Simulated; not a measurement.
# S6P2Tl2, revPBE: a self-consistent calculation at fixed positions

Program: an electronic-structure code (development build), plane waves with its own PAW datasets. The cell is a known structure type with other elements put in, at an estimated volume, with no exact symmetry. It was generated, and needn't be a real material.

## Input

Lengths are in Å, energies in eV and positions fractional. Keys for the starting density, mixing and convergence are left out.

```yaml
crystal:
  lattice:
    - [0.039351, 6.95678648, -0.02327041]
    - [3.91369147, -3.47097551, 4.5014612]
    - [3.94324616, 3.51626414, -4.49284533]
  atoms:
    - { symbol: S, position: [0.507843, 0.310997, 0.298527] }
    - { symbol: S, position: [0.490231, 0.695128, 0.691245] }
    - { symbol: P, position: [0.345066, 0.341167, 0.657567] }
    - { symbol: P, position: [0.656015, 0.662188, 0.333997] }
    - { symbol: Tl, position: [0.00868, 0.733374, 0.723841] }
    - { symbol: Tl, position: [0.004811, 0.257339, 0.253722] }
    - { symbol: S, position: [0.467002, 0.220624, 0.769608] }
    - { symbol: S, position: [0.985384, 0.235665, 0.780864] }
    - { symbol: S, position: [0.532724, 0.775744, 0.225283] }
    - { symbol: S, position: [0.014921, 0.779896, 0.219898] }
kpoints:
  mp_grid: { grid: [4, 3, 3], shift: [0.5, 0.0, 0.0] }
magnetization:
  spin_polarized: false
scf:
  occupations: { method: fermi_dirac }
  lower_state_search: "off"
hamiltonian:
  pseudopotentials: { kind: paw }
  xc: revpbe
basis:
  ecutwfc: 420
```

## Result

- Free energy: -29856.0455 eV per cell, -2985.6046 eV per atom (its zero depends on the PAW datasets)
- Energy extrapolated to zero smearing: -29856.0455 eV per cell
- Valence electrons: 72
- k-points at the start of the run: 18
- Spin: not polarised

Electrons near each atom are the smooth valence density's integral over a sphere (radii in Å: S 1.32, P 1.39, Tl 1.40). The spheres may overlap, only waves up to 11 Å⁻¹ are summed, and the values aren't ionic charges.

| Atom | Electrons |
|---|---|
| S 1 | 5.56 |
| S 2 | 5.56 |
| P 3 | 5.69 |
| P 4 | 5.84 |
| Tl 5 | 11.12 |
| Tl 6 | 11.13 |
| S 7 | 5.47 |
| S 8 | 5.45 |
| S 9 | 5.54 |
| S 10 | 5.47 |

Long-wave Fourier components of the smooth valence density, as the integral over the cell of the density times exp(-iG·r), in electrons:

| h k l | d, Å | Re | Im |
|---|---|---|---|
| 0 1 0 | 5.917 | -6.00 | 0.02 |
| 0 0 1 | 5.904 | -5.90 | -0.34 |
| 1 -1 1 | 5.515 | 8.31 | -1.04 |
| 1 0 0 | 5.479 | 7.87 | -0.93 |
| 1 0 1 | 5.238 | 10.2 | 0.25 |
| 1 -1 0 | 5.179 | 8.58 | 0.29 |
| 0 1 -1 | 4.485 | 8.57 | -0.70 |
| 0 1 1 | 3.928 | -2.60 | -1.86 |
| 2 -1 1 | 3.478 | 13.1 | -0.49 |
| 1 -1 2 | 3.413 | -2.48 | -0.10 |
| 1 -2 1 | 3.401 | -1.60 | -0.10 |
| 1 1 0 | 3.401 | -1.06 | -0.09 |
| 1 0 -1 | 3.380 | -2.01 | 0.21 |
| 1 0 2 | 3.211 | -11.8 | -1.02 |

This state isn't known to be the ground state.
